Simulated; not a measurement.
# RbAg2Sn2, RPBE: a self-consistent calculation at fixed positions

Program: an electronic-structure code (development build), plane waves with its own PAW datasets. The cell is a known structure type with other elements put in, at an estimated volume, with no exact symmetry. It was generated, and needn't be a real material.

## Input

Lengths are in Å, energies in eV and positions fractional. Keys for the starting density, mixing and convergence are left out.

```yaml
crystal:
  lattice:
    - [0.0167248, 4.9347966, -0.01843712]
    - [4.9989581, 0.0167248, -0.00081273]
    - [2.50880045, 2.49751413, -5.87603733]
  atoms:
    - { symbol: Rb, position: [0.002755, 0.992638, 0.014687] }
    - { symbol: Ag, position: [0.75223, 0.233465, 0.515195] }
    - { symbol: Ag, position: [0.260673, 0.738508, 0.509951] }
    - { symbol: Sn, position: [0.374191, 0.381783, 0.249771] }
    - { symbol: Sn, position: [0.632343, 0.627199, 0.746835] }
kpoints:
  mp_grid: { grid: [4, 4, 3], shift: [0.0, 0.5, 0.0] }
magnetization:
  spin_polarized: false
scf:
  occupations: { method: fermi_dirac, width: 0.0443 }
  lower_state_search: "off"
hamiltonian:
  pseudopotentials: { kind: paw }
  xc: rpbe
basis:
  ecutwfc: 420
```

## Result

- Free energy: -30536.9520 eV per cell, -6107.3904 eV per atom (its zero depends on the PAW datasets)
- Energy extrapolated to zero smearing: -30536.9393 eV per cell
- Valence electrons: 75
- k-points at the start of the run: 24
- Spin: not polarised

Electrons near each atom are the smooth valence density's integral over a sphere (radii in Å: Rb 1.40, Ag 1.40, Sn 1.40). The spheres may overlap, only waves up to 11 Å⁻¹ are summed, and the values aren't ionic charges.

| Atom | Electrons |
|---|---|
| Rb 1 | 7.49 |
| Ag 2 | 18.00 |
| Ag 3 | 18.01 |
| Sn 4 | 12.19 |
| Sn 5 | 12.23 |

Long-wave Fourier components of the smooth valence density, as its integral over the cell times exp(-iG·r), in electrons:

| h k l | d, Å | Re | Im |
|---|---|---|---|
| 0 0 1 | 5.866 | -26.9 | 2.02 |
| 0 1 1 | 4.599 | -8.69 | -0.03 |
| 0 1 0 | 4.598 | -8.79 | 0.76 |
| 1 0 1 | 4.561 | -9.01 | -0.56 |
| 1 0 0 | 4.537 | -9.47 | 0.24 |
| 1 1 1 | 3.524 | -4.56 | -0.14 |
| 1 -1 0 | 3.500 | -4.38 | 3.41 |
| 0 1 2 | 3.081 | 15.9 | -0.65 |
| 0 1 -1 | 3.080 | 15.1 | 0.00 |
| 1 0 2 | 3.076 | 16.0 | -0.89 |
| 1 0 -1 | 3.054 | 17.4 | -0.01 |
| 1 1 2 | 3.028 | 29.3 | -3.45 |
| 1 1 0 | 3.013 | 29.3 | 1.33 |
| 1 -1 1 | 3.012 | 29.4 | -5.87 |

This state isn't known to be the ground state.
